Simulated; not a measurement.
# Co8In2Ge7Ni4, PBE: a self-consistent calculation at fixed positions

Program: an electronic-structure code (development build), plane waves with its own PAW datasets. The cell is a crystal's, with a point defect. It was generated, and needn't be a real material.

## Input

Lengths are in Å, energies in eV and positions fractional. Keys for the starting density, mixing and convergence are left out.

```yaml
crystal:
  lattice:
    - [-1.916193, 3.648936, 6.006119]
    - [6.865528, -1.932647, 0.141306]
    - [1.909034, 4.055475, -6.266218]
  atoms:
    - { symbol: Co, position: [0.00543, 0.81034, 0.389982] }
    - { symbol: Co, position: [0.507988, 0.818821, 0.897784] }
    - { symbol: Co, position: [0.499383, 0.182986, 0.111641] }
    - { symbol: Co, position: [0.999552, 0.176104, 0.609744] }
    - { symbol: Co, position: [0.186083, 0.686429, 0.130193] }
    - { symbol: Co, position: [0.714655, 0.693984, 0.641499] }
    - { symbol: Co, position: [0.281248, 0.309252, 0.366491] }
    - { symbol: Co, position: [0.803118, 0.317686, 0.867679] }
    - { symbol: In, position: [0.988931, 0.985592, 0.010203] }
    - { symbol: In, position: [0.512124, 0.00247, 0.506991] }
    - { symbol: Ge, position: [0.243129, 0.407915, 0.969654] }
    - { symbol: Ge, position: [0.720138, 0.3996, 0.475806] }
    - { symbol: Ge, position: [0.752413, 0.588649, 0.032085] }
    - { symbol: Ge, position: [0.384349, 0.125291, 0.700098] }
    - { symbol: Ge, position: [0.851606, 0.133313, 0.199061] }
    - { symbol: Ge, position: [0.138526, 0.86752, 0.802431] }
    - { symbol: Ge, position: [0.636606, 0.88394, 0.295223] }
    - { symbol: Ni, position: [0.432529, 0.440256, 0.786479] }
    - { symbol: Ni, position: [0.911654, 0.439428, 0.284036] }
    - { symbol: Ni, position: [0.079965, 0.568307, 0.717754] }
    - { symbol: Ni, position: [0.574271, 0.564892, 0.211407] }
kpoints:
  mp_grid: { grid: [3, 3, 3], shift: [0.5, 0.0, 0.5] }
magnetization:
  spin_polarized: false
scf:
  occupations: { method: fermi_dirac, width: 0.0672 }
  lower_state_search: "off"
hamiltonian:
  pseudopotentials: { kind: paw }
  xc: pbe
basis:
  ecutwfc: 420
```

## Result

- Free energy: -105619.0991 eV per cell, -5029.4809 eV per atom (its zero depends on the PAW datasets)
- Energy extrapolated to zero smearing: -105618.8884 eV per cell
- Valence electrons: 332
- k-points at the start of the run: 14
- Spin: not polarised

Electrons near each atom are the smooth valence density's integral over a sphere (radii in Å: Co 1.39, In 1.40, Ge 1.40, Ni 1.38). The spheres may overlap, only waves up to 11 Å⁻¹ are summed, and the values aren't ionic charges.

| Atom | Electrons |
|---|---|
| Co 1 | 16.30 |
| Co 2 | 16.39 |
| Co 3 | 16.44 |
| Co 4 | 16.28 |
| Co 5 | 16.27 |
| Co 6 | 16.26 |
| Co 7 | 16.21 |
| Co 8 | 16.35 |
| In 9 | 11.56 |
| In 10 | 11.62 |
| Ge 11 | 13.35 |
| Ge 12 | 13.24 |
| Ge 13 | 13.58 |
| Ge 14 | 13.25 |
| Ge 15 | 13.44 |
| Ge 16 | 13.35 |
| Ge 17 | 13.34 |
| Ni 18 | 17.95 |
| Ni 19 | 18.02 |
| Ni 20 | 18.00 |
| Ni 21 | 18.24 |

Long-wave Fourier components of the smooth valence density, as its integral over the cell times exp(-iG·r), in electrons:

| h k l | d, Å | Re | Im |
|---|---|---|---|
| 0 0 1 | 6.745 | 15.2 | -2.45 |
| 0 1 0 | 6.574 | -33.7 | -5.43 |
| 1 0 -1 | 6.147 | -41.7 | -9.04 |
| 1 0 0 | 5.937 | -0.15 | 17.4 |
| 1 -1 0 | 5.592 | 2.79 | -13.8 |
| 1 -1 -1 | 5.317 | -10.8 | 8.79 |
| 0 1 -1 | 5.011 | -11.3 | 7.99 |
| 0 1 1 | 4.454 | -12.5 | 9.92 |
| 1 1 -1 | 3.958 | 20.3 | 8.01 |
| 1 0 -2 | 3.820 | -7.41 | 6.64 |
| 1 1 0 | 3.752 | -5.95 | -2.51 |
| 1 -1 1 | 3.713 | -5.78 | 10.4 |
| 1 0 1 | 3.670 | 7.96 | -10.1 |
| 2 -1 -1 | 3.602 | 9.00 | 4.45 |

This state isn't known to be the ground state.
